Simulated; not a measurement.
# Mn3O8Cd2Pd2LaAl3, PBE: a self-consistent calculation at fixed positions

Program: an electronic-structure code (development build), plane waves with its own PAW datasets. The cell is a stack of two films. It was generated, and needn't be a real material.

## Input

Lengths are in Å, energies in eV and positions fractional. Keys for the starting density, mixing and convergence are left out.

```yaml
crystal:
  lattice:
    - [5.754475, 0.002579, -0.022543]
    - [-2.722586, -4.829286, 0.007347]
    - [-0.037154, 0.006424, 9.462559]
  atoms:
    - { symbol: Mn, position: [0.191823, 0.702663, 0.417034] }
    - { symbol: Mn, position: [0.225859, 0.228738, 0.415109] }
    - { symbol: O, position: [0.372961, 0.54118, 0.467316] }
    - { symbol: O, position: [0.002277, 0.363852, 0.348278] }
    - { symbol: Mn, position: [0.0259, 0.361642, 0.140761] }
    - { symbol: O, position: [0.275721, 0.744458, 0.20509] }
    - { symbol: O, position: [0.821689, 0.504528, 0.087334] }
    - { symbol: O, position: [0.837817, 0.054715, 0.095787] }
    - { symbol: O, position: [0.283362, 0.275349, 0.191564] }
    - { symbol: Cd, position: [0.45246, 0.068812, 0.058104] }
    - { symbol: Cd, position: [0.660055, 0.697682, 0.226082] }
    - { symbol: O, position: [0.416564, 0.057725, 0.452101] }
    - { symbol: O, position: [0.972204, 0.844077, 0.377493] }
    - { symbol: Pd, position: [0.002173, 0.285318, 0.677638] }
    - { symbol: Pd, position: [0.682636, 0.625499, 0.673366] }
    - { symbol: La, position: [0.318684, 0.942287, 0.674599] }
    - { symbol: Al, position: [0.334178, 0.465401, 0.86931] }
    - { symbol: Al, position: [0.850933, 0.461346, 0.877877] }
    - { symbol: Al, position: [0.852607, 0.965619, 0.876015] }
kpoints:
  mp_grid: { grid: [4, 4, 2], shift: [0.5, 0.5, 0.0] }
magnetization:
  spin_polarized: false
scf:
  occupations: { method: fermi_dirac }
  lower_state_search: "off"
hamiltonian:
  pseudopotentials: { kind: paw }
  xc: pbe
basis:
  ecutwfc: 420
```

## Result

- Free energy: -54548.2641 eV per cell, -2870.9613 eV per atom (its zero depends on the PAW datasets)
- Energy extrapolated to zero smearing: -54547.9865 eV per cell
- Valence electrons: 189
- k-points at the start of the run: 16
- Spin: not polarised

Electrons near each atom are the smooth valence density's integral over a sphere (radii in Å: Mn 1.40, O 0.95, Cd 1.40, Pd 1.40, La 1.40, Al 1.40). The spheres may overlap, only waves up to 11 Å⁻¹ are summed, and the values aren't ionic charges.

| Atom | Electrons |
|---|---|
| Mn 1 | 16.73 |
| Mn 2 | 16.62 |
| O 3 | 5.91 |
| O 4 | 5.74 |
| Mn 5 | 16.99 |
| O 6 | 5.65 |
| O 7 | 5.73 |
| O 8 | 5.92 |
| O 9 | 5.66 |
| Cd 10 | 18.89 |
| Cd 11 | 18.87 |
| O 12 | 5.81 |
| O 13 | 5.69 |
| Pd 14 | 17.39 |
| Pd 15 | 17.27 |
| La 16 | 8.39 |
| Al 17 | 2.14 |
| Al 18 | 2.37 |
| Al 19 | 2.24 |

Long-wave Fourier components of the smooth valence density, as its integral over the cell times exp(-iG·r), in electrons:

| h k l | d, Å | Re | Im |
|---|---|---|---|
| 0 0 1 | 9.462 | -14.9 | -35.6 |
| 1 0 0 | 5.011 | 6.41 | -16.1 |
| 1 -1 0 | 4.874 | 2.71 | 10.3 |
| 0 1 0 | 4.828 | -11.1 | -4.86 |
| 0 0 2 | 4.731 | -12.1 | -32.2 |
| 1 0 -1 | 4.442 | 3.73 | 23.1 |
| 1 0 1 | 4.415 | -24.9 | 25.0 |
| 1 -1 -1 | 4.344 | -19.8 | -3.89 |
| 1 -1 1 | 4.323 | -11.3 | -2.69 |
| 0 1 -1 | 4.303 | 5.59 | -12.3 |
| 0 1 1 | 4.298 | 17.2 | -10.8 |
| 1 0 -2 | 3.453 | -37.2 | -27.9 |
| 1 0 2 | 3.427 | 15.9 | -18.6 |
| 1 -1 -2 | 3.405 | -31.7 | -21.4 |

This state isn't known to be the ground state.
